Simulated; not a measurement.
# TiCdO3, PBEsol with spin-orbit coupling: a self-consistent calculation at fixed positions

Program: an electronic-structure code (development build), plane waves with its own PAW datasets. The cell is a crystal's, with a point defect. It was generated, and needn't be a real material.

## Input

Lengths are in Å, energies in eV and positions fractional. Keys for the starting density, mixing and convergence are left out.

```yaml
crystal:
  lattice:
    - [3.824074, -0.002902, -0.00454]
    - [-0.002902, 3.824208, 0.004607]
    - [-0.00454, 0.004607, 3.825882]
  atoms:
    - { symbol: Ti, position: [0.027551, 0.028479, 0.991763], spin: 1, spin_axis: [-0.00119, 0.0012, 1.0] }
    - { symbol: Cd, position: [0.452444, 0.516189, 0.483716] }
    - { symbol: O, position: [0.999571, 0.027047, 0.467477] }
    - { symbol: O, position: [0.495632, 0.972152, 0.024586] }
    - { symbol: O, position: [0.025757, 0.570872, 0.983965] }
kpoints:
  mp_grid: { grid: [5, 5, 5], shift: [0.5, 0.5, 0.5] }
magnetization:
  noncollinear: true
  spin_orbit: true
scf:
  occupations: { method: gaussian, width: 0.1102 }
hamiltonian:
  pseudopotentials: { kind: paw_fr }
  xc: pbesol
basis:
  ecutwfc: 420
```

## Result

- Free energy: -12345.5004 eV per cell, -2469.1001 eV per atom (its zero depends on the PAW datasets)
- Energy extrapolated to zero smearing: -12345.5004 eV per cell
- Valence electrons: 50
- k-points at the start of the run: 125
- Spin: spinor wavefunctions, with every site's spin moment under 0.01 μB

Electrons near each atom are the smooth valence density's integral over a sphere (radii in Å: Ti 1.40, Cd 1.40, O 0.95). The spheres may overlap, only waves up to 11 Å⁻¹ are summed, and the values aren't ionic charges.

| Atom | Electrons |
|---|---|
| Ti 1 | 12.77 |
| Cd 2 | 18.41 |
| O 3 | 5.72 |
| O 4 | 5.72 |
| O 5 | 5.75 |

Long-wave Fourier components of the smooth valence density, as its integral over the cell times exp(-iG·r), in electrons:

| h k l | d, Å | Re | Im |
|---|---|---|---|
| 0 0 1 | 3.826 | -1.68 | -2.44 |
| 0 1 0 | 3.824 | -1.47 | 2.27 |
| 1 0 0 | 3.824 | -1.28 | -6.93 |
| 0 1 1 | 2.708 | 15.1 | 0.54 |
| 1 0 -1 | 2.708 | 14.5 | -0.04 |
| 1 -1 0 | 2.706 | 14.0 | 5.04 |
| 1 1 0 | 2.702 | 15.0 | 1.03 |
| 0 1 -1 | 2.701 | 15.1 | 1.05 |
| 1 0 1 | 2.701 | 13.9 | 3.47 |
| 1 -1 -1 | 2.213 | -14.8 | -3.89 |
| 1 1 1 | 2.207 | -14.6 | -3.32 |
| 1 1 -1 | 2.207 | -14.4 | -0.82 |
| 1 -1 1 | 2.206 | -13.3 | -6.29 |
| 0 0 2 | 1.913 | 21.2 | 3.09 |

This state isn't known to be the ground state.
